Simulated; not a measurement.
# Cu2FeSnS4, r2SCAN: a self-consistent calculation at fixed positions

Program: an electronic-structure code (development build), plane waves with its own PAW datasets. The cell is strained, with displaced atoms. It was generated, and needn't be a real material.

## Input

Lengths are in Å, energies in eV and positions fractional. Keys for the starting density, mixing and convergence are left out.

```yaml
crystal:
  lattice:
    - [0.015999, 5.403645, -0.006734]
    - [5.404571, 0.015999, -0.009778]
    - [2.719907, 2.716449, -5.343035]
  atoms:
    - { symbol: Cu, position: [0.760216, 0.25003, 0.503389] }
    - { symbol: Cu, position: [0.265562, 0.738624, 0.49815] }
    - { symbol: Fe, position: [0.00926, 0.017842, 0.008183] }
    - { symbol: Sn, position: [0.508327, 0.490747, 0.007508] }
    - { symbol: S, position: [0.641356, 0.622909, 0.260505] }
    - { symbol: S, position: [0.379107, 0.882448, 0.739831] }
    - { symbol: S, position: [0.112382, 0.131673, 0.257443] }
    - { symbol: S, position: [0.88003, 0.372842, 0.742946] }
kpoints:
  mp_grid: { grid: [4, 4, 4], shift: [0.5, 0.5, 0.0] }
magnetization:
  spin_polarized: true
scf:
  occupations: { method: cold, width: 0.0117 }
hamiltonian:
  pseudopotentials: { kind: paw }
  xc: r2scan
basis:
  ecutwfc: 500
```

## Result

- Free energy: -27413.7951 eV per cell, -3426.7244 eV per atom (its zero depends on the PAW datasets)
- Energy extrapolated to zero smearing: -27413.7951 eV per cell
- Valence electrons: 92
- k-points at the start of the run: 32
- Spin: collinear
- Total spin moment of the cell: about 4.0 μB

Electrons near each atom are the smooth valence density's integral over a sphere (radii in Å: Cu 1.40, Fe 1.40, Sn 1.40, S 1.32). The spheres may overlap, only waves up to 11 Å⁻¹ are summed, and the values aren't ionic charges. The spin moments are the program's own, from other spheres that don't overlap.

| Atom | Electrons | Spin moment, μB |
|---|---|---|
| Cu 1 | 18.88 | 0.08 |
| Cu 2 | 18.67 | 0.08 |
| Fe 3 | 15.49 | 3.19 |
| Sn 4 | 12.49 | 0.00 |
| S 5 | 5.52 | 0.05 |
| S 6 | 5.47 | 0.06 |
| S 7 | 5.60 | 0.05 |
| S 8 | 5.57 | 0.05 |

Long-wave Fourier components of the smooth valence density, as the integral over the cell of the density times exp(-iG·r), in electrons:

| h k l | d, Å | Re | Im |
|---|---|---|---|
| 0 0 1 | 5.335 | -10.2 | -1.07 |
| 0 1 1 | 4.828 | 4.48 | -2.04 |
| 1 0 1 | 4.825 | 3.53 | -1.02 |
| 1 0 0 | 4.816 | 2.89 | 0.34 |
| 0 1 0 | 4.814 | 1.61 | -2.54 |
| 1 1 1 | 3.833 | -9.90 | -0.93 |
| 1 -1 0 | 3.810 | -9.54 | 3.46 |
| 1 1 2 | 3.119 | 49.5 | 5.73 |
| 1 1 0 | 3.106 | 48.9 | -14.4 |
| 1 -1 -1 | 3.102 | 49.1 | 8.52 |
| 1 -1 1 | 3.099 | 49.0 | -16.0 |
| 0 1 2 | 2.976 | 1.00 | -2.11 |
| 1 0 2 | 2.974 | 3.10 | -0.96 |
| 1 0 -1 | 2.967 | 4.00 | 0.21 |

This state isn't known to be the ground state.
